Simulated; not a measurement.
# Ni2LiSn, a composed functional: a self-consistent calculation at fixed positions

Program: an electronic-structure code (development build), plane waves with its own PAW datasets. The cell is a crystal's, with a point defect. It was generated, and needn't be a real material.

## Input

Lengths are in Å, energies in eV and positions fractional. Keys for the starting density, mixing and convergence are left out.

```yaml
crystal:
  lattice:
    - [-0.021253, 2.864248, 2.949087]
    - [2.940271, -0.004561, 2.932395]
    - [2.932419, 2.839704, 0.003291]
  atoms:
    - { symbol: Ni, position: [0.247973, 0.216805, 0.259333] }
    - { symbol: Li, position: [0.70947, 0.75347, 0.773006] }
    - { symbol: Ni, position: [0.505236, 0.4995, 0.559808] }
    - { symbol: Sn, position: [0.998429, 0.00216, 0.945757] }
kpoints:
  mp_grid: { grid: [5, 5, 5], shift: [0.0, 0.0, 0.0] }
magnetization:
  spin_polarized: false
scf:
  occupations: { method: tetrahedron }
  lower_state_search: "off"
hamiltonian:
  pseudopotentials: { kind: paw }
  xc:
    exchange: { pbe: { weight: 1.0, kappa: 1.265, mu: 0.2665 } }
    correlation: { pbe: { weight: 1.0, beta: 0.0419 } }
basis:
  ecutwfc: 420
```

## Result

- Free energy: -18029.2472 eV per cell, -4507.3118 eV per atom (its zero depends on the PAW datasets)
- Valence electrons: 53
- k-points at the start of the run: 63
- Spin: not polarised

Electrons near each atom are the smooth valence density's integral over a sphere (radii in Å: Ni 1.38, Li 1.40, Sn 1.40). The spheres may overlap, only waves up to 11 Å⁻¹ are summed, and the values aren't ionic charges.

| Atom | Electrons |
|---|---|
| Ni 1 | 18.05 |
| Li 2 | 3.55 |
| Ni 3 | 17.82 |
| Sn 4 | 12.71 |

Long-wave Fourier components of the smooth valence density, as its integral over the cell times exp(-iG·r), in electrons:

| h k l | d, Å | Re | Im |
|---|---|---|---|
| 1 0 0 | 3.387 | -5.75 | -11.9 |
| 0 1 0 | 3.361 | -2.39 | -12.2 |
| 1 1 1 | 3.354 | -6.90 | 20.8 |
| 0 0 1 | 3.349 | -5.50 | -4.04 |
| 0 1 1 | 2.947 | 4.96 | -4.08 |
| 1 1 0 | 2.939 | 6.52 | -3.87 |
| 1 0 1 | 2.854 | 4.40 | -2.24 |
| 1 0 -1 | 2.086 | 27.6 | 3.25 |
| 1 2 1 | 2.076 | 26.7 | 1.53 |
| 1 -1 0 | 2.061 | 28.1 | -1.94 |
| 2 1 1 | 2.055 | 26.7 | -0.35 |
| 0 1 -1 | 2.041 | 26.7 | 5.11 |
| 1 1 2 | 2.040 | 23.8 | -3.15 |
| 1 -1 -1 | 1.780 | -2.90 | 3.54 |

This state isn't known to be the ground state.
